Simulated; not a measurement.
# Ge6In2, a composed functional: a self-consistent calculation at fixed positions

Program: an electronic-structure code (development build), plane waves with its own PAW datasets. The cell is a known structure type with other elements put in, then strained and with its atoms displaced. It was generated, and needn't be a real material.

## Input

Lengths are in Å, energies in eV and positions fractional. Keys for the starting density, mixing and convergence are left out.

```yaml
crystal:
  lattice:
    - [1.513656, -4.904163, 0.033347]
    - [0.008979, 2.735246, -4.316332]
    - [6.98121, 5.00952, 0.014303]
  atoms:
    - { symbol: Ge, position: [0.841177, 0.735583, 0.750897] }
    - { symbol: Ge, position: [0.26399, 0.333574, 0.762106] }
    - { symbol: Ge, position: [0.664116, 0.15878, 0.7485] }
    - { symbol: Ge, position: [0.174519, 0.258865, 0.242457] }
    - { symbol: Ge, position: [0.729849, 0.659528, 0.238216] }
    - { symbol: Ge, position: [0.335177, 0.830979, 0.238127] }
    - { symbol: In, position: [0.998994, 0.021736, 0.999575] }
    - { symbol: In, position: [0.495256, 0.496979, 0.500583] }
kpoints:
  mp_grid: { grid: [4, 4, 3], shift: [0.5, 0.0, 0.0] }
magnetization:
  spin_polarized: false
scf:
  occupations: { method: fermi_dirac, width: 0.0122 }
  lower_state_search: "off"
hamiltonian:
  pseudopotentials: { kind: paw }
  xc: { exchange: { slater: 0.71, pbe: 0.29 }, correlation: pbe }
basis:
  ecutwfc: 420
```

## Result

- Free energy: -36190.7020 eV per cell, -4523.8377 eV per atom (its zero depends on the PAW datasets)
- Energy extrapolated to zero smearing: -36190.6994 eV per cell
- Valence electrons: 110
- k-points at the start of the run: 24
- Spin: not polarised

Electrons near each atom are the smooth valence density's integral over a sphere (radii in Å: Ge 1.40, In 1.40). The spheres may overlap, only waves up to 11 Å⁻¹ are summed, and the values aren't ionic charges.

| Atom | Electrons |
|---|---|
| Ge 1 | 13.04 |
| Ge 2 | 13.06 |
| Ge 3 | 13.10 |
| Ge 4 | 13.17 |
| Ge 5 | 13.06 |
| Ge 6 | 13.06 |
| In 7 | 12.01 |
| In 8 | 11.93 |

Long-wave Fourier components of the smooth valence density, as its integral over the cell times exp(-iG·r), in electrons:

| h k l | d, Å | Re | Im |
|---|---|---|---|
| 0 0 1 | 8.011 | 3.51 | 0.12 |
| 1 -1 -1 | 4.397 | -1.78 | 2.34 |
| 1 0 0 | 4.313 | -2.72 | -0.86 |
| 0 1 0 | 4.302 | -1.87 | -1.42 |
| 1 -1 0 | 4.158 | 35.2 | 0.84 |
| 1 0 -1 | 4.145 | 35.1 | -2.24 |
| 0 1 1 | 4.116 | 34.1 | -0.15 |
| 0 0 2 | 4.006 | -47.4 | -2.75 |
| 1 -1 -2 | 3.609 | 2.59 | 0.91 |
| 0 1 -1 | 3.531 | 1.53 | -1.32 |
| 1 0 1 | 3.526 | 1.41 | 0.36 |
| 1 0 -2 | 3.264 | 1.43 | -0.40 |
| 1 -1 1 | 3.242 | 3.76 | 0.57 |
| 0 1 2 | 3.241 | 4.13 | -1.90 |

This state isn't known to be the ground state.
